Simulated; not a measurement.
# Mn4Co4Si4, LDA: a self-consistent calculation at fixed positions

Program: an electronic-structure code (development build), plane waves with its own PAW datasets. The cell matches entry 1009071 of the Crystallography Open Database, at 1.017 times its volume per atom.

## Input

Lengths are in Å, energies in eV and positions fractional. Keys for the starting density, mixing and convergence are left out.

```yaml
crystal:
  lattice:
    - [5.85161932, 0.0, 0.0]
    - [0.0, 3.71169048, 0.0]
    - [0.0, 0.0, 6.89141557]
  atoms:
    - { symbol: Mn, position: [0.0068, 0.25, 0.1806], spin: 4.5 }
    - { symbol: Mn, position: [0.4932, 0.75, 0.6806], spin: -4.5 }
    - { symbol: Mn, position: [0.5068, 0.25, 0.3194], spin: 4.5 }
    - { symbol: Mn, position: [0.9932, 0.75, 0.8194], spin: -4.5 }
    - { symbol: Co, position: [0.1372, 0.25, 0.5526], spin: 3.0 }
    - { symbol: Co, position: [0.3628, 0.75, 0.0526], spin: -3.0 }
    - { symbol: Co, position: [0.6372, 0.25, 0.9474], spin: 3.0 }
    - { symbol: Co, position: [0.8628, 0.75, 0.4474], spin: -3.0 }
    - { symbol: Si, position: [0.7493, 0.25, 0.6181], spin: 0.0 }
    - { symbol: Si, position: [0.7507, 0.75, 0.1181], spin: 0.0 }
    - { symbol: Si, position: [0.2493, 0.25, 0.8819], spin: 0.0 }
    - { symbol: Si, position: [0.2507, 0.75, 0.3819], spin: 0.0 }
kpoints:
  mp_grid: { grid: [3, 5, 3], shift: [0.0, 0.0, 0.5] }
magnetization:
  spin_polarized: true
scf:
  occupations: { method: fermi_dirac, width: 0.0123 }
hamiltonian:
  pseudopotentials: { kind: paw }
  xc: lda
basis:
  ecutwfc: 420
```

## Result

- Free energy: -38054.3787 eV per cell, -3171.1982 eV per atom (its zero depends on the PAW datasets)
- Energy extrapolated to zero smearing: -38054.3758 eV per cell
- Valence electrons: 144
- k-points at the start of the run: 12
- Spin: collinear
- Total spin moment of the cell: about -13.1 μB

Electrons near each atom are the smooth valence density's integral over a sphere (radii in Å: Mn 1.40, Co 1.39, Si 1.40). The spheres may overlap, only waves up to 11 Å⁻¹ are summed, and the values aren't ionic charges. The spin moments are the program's own, from other spheres that don't overlap.

| Atom | Electrons | Spin moment, μB |
|---|---|---|
| Mn 1 | 14.55 | -2.65 |
| Mn 2 | 14.55 | -2.65 |
| Mn 3 | 14.55 | -2.65 |
| Mn 4 | 14.55 | -2.65 |
| Co 5 | 17.19 | -0.64 |
| Co 6 | 17.19 | -0.64 |
| Co 7 | 17.19 | -0.64 |
| Co 8 | 17.19 | -0.64 |
| Si 9 | 3.91 | 0.07 |
| Si 10 | 3.91 | 0.07 |
| Si 11 | 3.91 | 0.07 |
| Si 12 | 3.91 | 0.07 |

Long-wave Fourier components of the smooth valence density, as its integral over the cell times exp(-iG·r), in electrons:

| h k l | d, Å | Re | Im |
|---|---|---|---|
| 1 0 1 | 4.460 | -15.1 | 0.00 |
| 1 0 -1 | 4.460 | -15.1 | 0.00 |
| 0 0 2 | 3.446 | 14.3 | 0.00 |
| 0 1 1 | 3.268 | -18.9 | 0.00 |
| 0 1 -1 | 3.268 | 18.9 | 0.00 |
| 1 0 2 | 2.969 | -20.5 | 0.00 |
| 1 0 -2 | 2.969 | 20.5 | 0.00 |
| 2 0 0 | 2.926 | 29.2 | 0.00 |
| 1 1 1 | 2.853 | 31.9 | 0.00 |
| 1 1 -1 | 2.853 | 31.9 | 0.00 |
| 1 -1 1 | 2.853 | -31.9 | 0.00 |
| 1 -1 -1 | 2.853 | -31.9 | 0.00 |
| 2 0 1 | 2.693 | 12.4 | 0.00 |
| 2 0 -1 | 2.693 | -12.4 | 0.00 |

This state isn't known to be the ground state.
